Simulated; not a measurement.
# Sm2Au6, PBE +U: a self-consistent calculation at fixed positions

Program: an electronic-structure code (development build), plane waves with its own PAW datasets. The cell matches entry 1510513 of the Crystallography Open Database, at 0.976 times its volume per atom.

## Input

Lengths are in Å, energies in eV and positions fractional. Keys for the starting density, mixing and convergence are left out.

```yaml
crystal:
  lattice:
    - [6.34482603, 0.0, 0.0]
    - [0.0, 4.92549727, 0.0]
    - [0.0, 0.0, 5.02666536]
  atoms:
    - { symbol: Sm, position: [0.0, 0.0, 0.655] }
    - { symbol: Sm, position: [0.5, 0.5, 0.345] }
    - { symbol: Au, position: [0.0, 0.5, 0.345] }
    - { symbol: Au, position: [0.5, 0.0, 0.655] }
    - { symbol: Au, position: [0.25, 0.0, 0.155] }
    - { symbol: Au, position: [0.75, 0.0, 0.155] }
    - { symbol: Au, position: [0.75, 0.5, 0.845] }
    - { symbol: Au, position: [0.25, 0.5, 0.845] }
kpoints:
  mp_grid: { grid: [3, 4, 4], shift: [0.0, 0.5, 0.0] }
magnetization:
  spin_polarized: true
scf:
  occupations: { method: fermi_dirac }
hamiltonian:
  pseudopotentials: { kind: paw }
  xc: pbe
  hubbard: { projectors: atomic, sites: [{ species: Sm, l: f, u_eff: 4.74 }] }
basis:
  ecutwfc: 420
```

## Result

- Free energy: -95387.2885 eV per cell, -11923.4111 eV per atom (its zero depends on the PAW datasets)
- Energy extrapolated to zero smearing: -95387.1818 eV per cell
- Valence electrons: 146
- k-points at the start of the run: 24 (the crystal's symmetry wasn't imposed)
- Spin: collinear
- Total spin moment of the cell: about 11.3 μB

Electrons near each atom are the smooth valence density's integral over a sphere (radii in Å: Sm 1.40, Au 1.40). The spheres may overlap, only waves up to 11 Å⁻¹ are summed, and the values aren't ionic charges. The spin moments are the program's own, from other spheres that don't overlap.

| Atom | Electrons | Spin moment, μB |
|---|---|---|
| Sm 1 | 13.86 | 5.45 |
| Sm 2 | 13.86 | 5.45 |
| Au 3 | 17.88 | 0.00 |
| Au 4 | 17.88 | 0.00 |
| Au 5 | 17.90 | 0.00 |
| Au 6 | 17.90 | 0.00 |
| Au 7 | 17.90 | 0.00 |
| Au 8 | 17.90 | 0.00 |

Long-wave Fourier components of the smooth valence density, as its integral over the cell times exp(-iG·r), in electrons:

| h k l | d, Å | Re | Im |
|---|---|---|---|
| 0 0 1 | 5.027 | 3.79 | 0.00 |
| 1 0 1 | 3.940 | 0.00 | -5.53 |
| 1 0 -1 | 3.940 | 0.00 | 5.53 |
| 1 1 0 | 3.891 | -6.66 | 0.00 |
| 1 -1 0 | 3.891 | -6.66 | 0.00 |
| 0 1 1 | 3.518 | 0.00 | -5.49 |
| 0 1 -1 | 3.518 | 0.00 | 5.49 |
| 2 0 0 | 3.172 | -6.15 | 0.00 |
| 1 1 1 | 3.077 | 3.49 | 0.00 |
| 1 1 -1 | 3.077 | 3.49 | 0.00 |
| 1 -1 1 | 3.077 | 3.49 | 0.00 |
| 1 -1 -1 | 3.077 | 3.49 | 0.00 |
| 2 0 1 | 2.683 | -44.1 | 0.00 |
| 2 0 -1 | 2.683 | -44.1 | 0.00 |

A later search on this cell and these settings reached a state 1.2 meV per atom lower, so the state above isn't the ground state. An open f shell has many self-consistent states, and a run often ends in a higher one.
